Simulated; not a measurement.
# Sb2F6Pb, a composed functional: a self-consistent calculation at fixed positions

Program: an electronic-structure code (development build), plane waves with its own PAW datasets. The cell is a known structure type with other elements put in, then strained and with its atoms displaced. It was generated, and needn't be a real material.

## Input

Lengths are in Å, energies in eV and positions fractional. Keys for the starting density, mixing and convergence are left out.

```yaml
crystal:
  lattice:
    - [3.042604, 4.716202, -0.032173]
    - [-2.759552, 4.552782, -0.023807]
    - [-0.008488, -0.03279, 5.803364]
  atoms:
    - { symbol: Sb, position: [0.665955, 0.652749, 0.477295] }
    - { symbol: F, position: [0.366807, 0.615332, 0.285455] }
    - { symbol: F, position: [0.011718, 0.385127, 0.282158] }
    - { symbol: F, position: [0.605112, 0.002727, 0.306814] }
    - { symbol: F, position: [0.004982, 0.60879, 0.730723] }
    - { symbol: F, position: [0.592814, 0.391288, 0.711117] }
    - { symbol: F, position: [0.373807, 0.009703, 0.727293] }
    - { symbol: Pb, position: [0.988495, 0.008862, 0.00978] }
    - { symbol: Sb, position: [0.318883, 0.339196, 0.513986] }
kpoints:
  mp_grid: { grid: [4, 4, 3], shift: [0.0, 0.0, 0.0] }
magnetization:
  spin_polarized: false
scf:
  occupations: { method: fermi_dirac }
  lower_state_search: "off"
hamiltonian:
  pseudopotentials: { kind: paw }
  xc: { exchange: slater, correlation: pbe }
basis:
  ecutwfc: 420
```

## Result

- Free energy: -28763.5349 eV per cell, -3195.9483 eV per atom (its zero depends on the PAW datasets)
- Energy extrapolated to zero smearing: -28763.4524 eV per cell
- Valence electrons: 86
- k-points at the start of the run: 26
- Spin: not polarised

Electrons near each atom are the smooth valence density's integral over a sphere (radii in Å: Sb 1.40, F 0.96, Pb 1.40). The spheres may overlap, only waves up to 11 Å⁻¹ are summed, and the values aren't ionic charges.

| Atom | Electrons |
|---|---|
| Sb 1 | 13.27 |
| F 2 | 6.70 |
| F 3 | 6.69 |
| F 4 | 6.71 |
| F 5 | 6.65 |
| F 6 | 6.72 |
| F 7 | 6.66 |
| Pb 8 | 11.79 |
| Sb 9 | 13.43 |

Long-wave Fourier components of the smooth valence density, as its integral over the cell times exp(-iG·r), in electrons:

| h k l | d, Å | Re | Im |
|---|---|---|---|
| 0 0 1 | 5.803 | -21.7 | -0.91 |
| 1 0 0 | 5.046 | -6.61 | -2.27 |
| 0 1 0 | 4.787 | -9.04 | -1.37 |
| 1 1 0 | 4.628 | -7.61 | 0.74 |
| 1 0 -1 | 3.824 | 18.9 | 1.57 |
| 1 0 1 | 3.792 | 22.9 | 0.00 |
| 0 1 -1 | 3.700 | 18.6 | 0.50 |
| 0 1 1 | 3.685 | 22.6 | 0.11 |
| 1 1 -1 | 3.639 | 21.3 | 0.39 |
| 1 1 1 | 3.598 | 17.4 | -0.33 |
| 0 0 2 | 2.901 | -4.84 | 2.61 |
| 1 -1 0 | 2.897 | 10.1 | 1.27 |
| 2 1 0 | 2.792 | 9.00 | 1.67 |
| 1 2 0 | 2.660 | 8.65 | 0.70 |

This state isn't known to be the ground state.
